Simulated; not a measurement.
# B4Lu2, PBE: a self-consistent calculation at fixed positions

Program: an electronic-structure code (development build), plane waves with its own PAW datasets. The cell is disordered. It was generated, and needn't be a real material.

## Input

Lengths are in Å, energies in eV and positions fractional. Keys for the starting density, mixing and convergence are left out.

```yaml
crystal:
  lattice:
    - [4.607093, 0.0142, -0.65813]
    - [0.535501, 3.880182, 0.174302]
    - [-0.431448, 0.574435, 4.443036]
  atoms:
    - { symbol: B, position: [0.693824, 0.275575, 0.34093] }
    - { symbol: B, position: [0.929198, 0.058399, 0.094956] }
    - { symbol: B, position: [0.570156, 0.617532, 0.655433] }
    - { symbol: B, position: [0.729889, 0.002911, 0.714228] }
    - { symbol: Lu, position: [0.079457, 0.512501, 0.636994] }
    - { symbol: Lu, position: [0.448484, 0.863625, 0.098495] }
kpoints:
  mp_grid: { grid: [4, 5, 4], shift: [0.0, 0.5, 0.0] }
magnetization:
  spin_polarized: false
scf:
  occupations: { method: fermi_dirac }
  lower_state_search: "off"
hamiltonian:
  pseudopotentials: { kind: paw }
  xc: pbe
basis:
  ecutwfc: 420
```

## Result

- Free energy: -30085.8249 eV per cell, -5014.3042 eV per atom (its zero depends on the PAW datasets)
- Energy extrapolated to zero smearing: -30085.7830 eV per cell
- Valence electrons: 62
- k-points at the start of the run: 42
- Spin: not polarised

Electrons near each atom are the smooth valence density's integral over a sphere (radii in Å: B 1.15, Lu 1.40). The spheres may overlap, only waves up to 11 Å⁻¹ are summed, and the values aren't ionic charges.

| Atom | Electrons |
|---|---|
| B 1 | 2.95 |
| B 2 | 2.77 |
| B 3 | 2.88 |
| B 4 | 3.09 |
| Lu 5 | 23.19 |
| Lu 6 | 23.36 |

Long-wave Fourier components of the smooth valence density, as the integral over the cell of the density times exp(-iG·r), in electrons:

| h k l | d, Å | Re | Im |
|---|---|---|---|
| 1 0 0 | 4.454 | -2.53 | -10.4 |
| 0 0 1 | 4.292 | 2.30 | 4.34 |
| 0 1 0 | 3.812 | -4.68 | 15.0 |
| 1 0 -1 | 3.593 | -25.7 | -21.2 |
| 1 1 0 | 3.186 | -18.3 | -6.29 |
| 0 1 1 | 3.174 | 26.9 | -10.5 |
| 1 0 1 | 2.753 | -17.7 | 18.7 |
| 1 -1 0 | 2.673 | -27.6 | 16.5 |
| 1 -1 -1 | 2.643 | 0.75 | 4.84 |
| 0 1 -1 | 2.608 | 15.6 | 26.6 |
| 1 1 -1 | 2.587 | 18.6 | -9.36 |
| 1 1 1 | 2.530 | -11.0 | -24.3 |
| 2 0 -1 | 2.228 | -9.31 | 16.1 |
| 2 0 0 | 2.227 | 18.2 | -3.79 |

This state isn't known to be the ground state.
